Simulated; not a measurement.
# Pt2I2, r2SCAN: a self-consistent calculation at fixed positions

Program: an electronic-structure code (development build), plane waves with its own PAW datasets. The cell is a known structure type with other elements put in, at an estimated volume. It was generated, and needn't be a real material.

## Input

Lengths are in Å, energies in eV and positions fractional. Keys for the starting density, mixing and convergence are left out.

```yaml
crystal:
  lattice:
    - [4.882819, 0.0, 0.0]
    - [0.0, 4.882819, 0.0]
    - [0.0, 0.0, 4.97253]
  atoms:
    - { symbol: Pt, position: [0.0, 0.0, 0.0] }
    - { symbol: Pt, position: [0.5, 0.5, 0.0] }
    - { symbol: I, position: [0.0, 0.5, 0.5] }
    - { symbol: I, position: [0.5, 0.0, 0.5] }
kpoints:
  mp_grid: { grid: [4, 4, 4], shift: [0.5, 0.5, 0.0] }
magnetization:
  spin_polarized: false
scf:
  occupations: { method: gaussian, width: 0.2737 }
  lower_state_search: "off"
hamiltonian:
  pseudopotentials: { kind: paw }
  xc: r2scan
basis:
  ecutwfc: 500
```

## Result

- Free energy: -40123.8288 eV per cell, -10030.9572 eV per atom (its zero depends on the PAW datasets)
- Energy extrapolated to zero smearing: -40123.7137 eV per cell
- Valence electrons: 70
- k-points at the start of the run: 9
- Spin: not polarised

Electrons near each atom are the smooth valence density's integral over a sphere (radii in Å: Pt 1.40, I 1.40). The spheres may overlap, only waves up to 11 Å⁻¹ are summed, and the values aren't ionic charges.

| Atom | Electrons |
|---|---|
| Pt 1 | 16.51 |
| Pt 2 | 16.51 |
| I 3 | 14.88 |
| I 4 | 14.88 |

Long-wave Fourier components of the smooth valence density, as its integral over the cell times exp(-iG·r), in electrons:

| h k l | d, Å | Re | Im |
|---|---|---|---|
| 0 0 1 | 4.973 | 2.30 | 0.00 |
| 1 1 0 | 3.453 | 1.97 | 0.00 |
| 1 -1 0 | 3.453 | 1.97 | 0.00 |
| 1 1 1 | 2.836 | 39.7 | 0.00 |
| 1 1 -1 | 2.836 | 39.7 | 0.00 |
| 1 -1 1 | 2.836 | 39.7 | 0.00 |
| 1 -1 -1 | 2.836 | 39.7 | 0.00 |
| 0 0 2 | 2.486 | 34.6 | 0.00 |
| 0 2 0 | 2.441 | 33.8 | 0.00 |
| 2 0 0 | 2.441 | 33.8 | 0.00 |
| 0 2 1 | 2.192 | 0.54 | 0.00 |
| 0 2 -1 | 2.192 | 0.54 | 0.00 |
| 2 0 1 | 2.192 | 0.54 | 0.00 |
| 2 0 -1 | 2.192 | 0.54 | 0.00 |

This state isn't known to be the ground state.
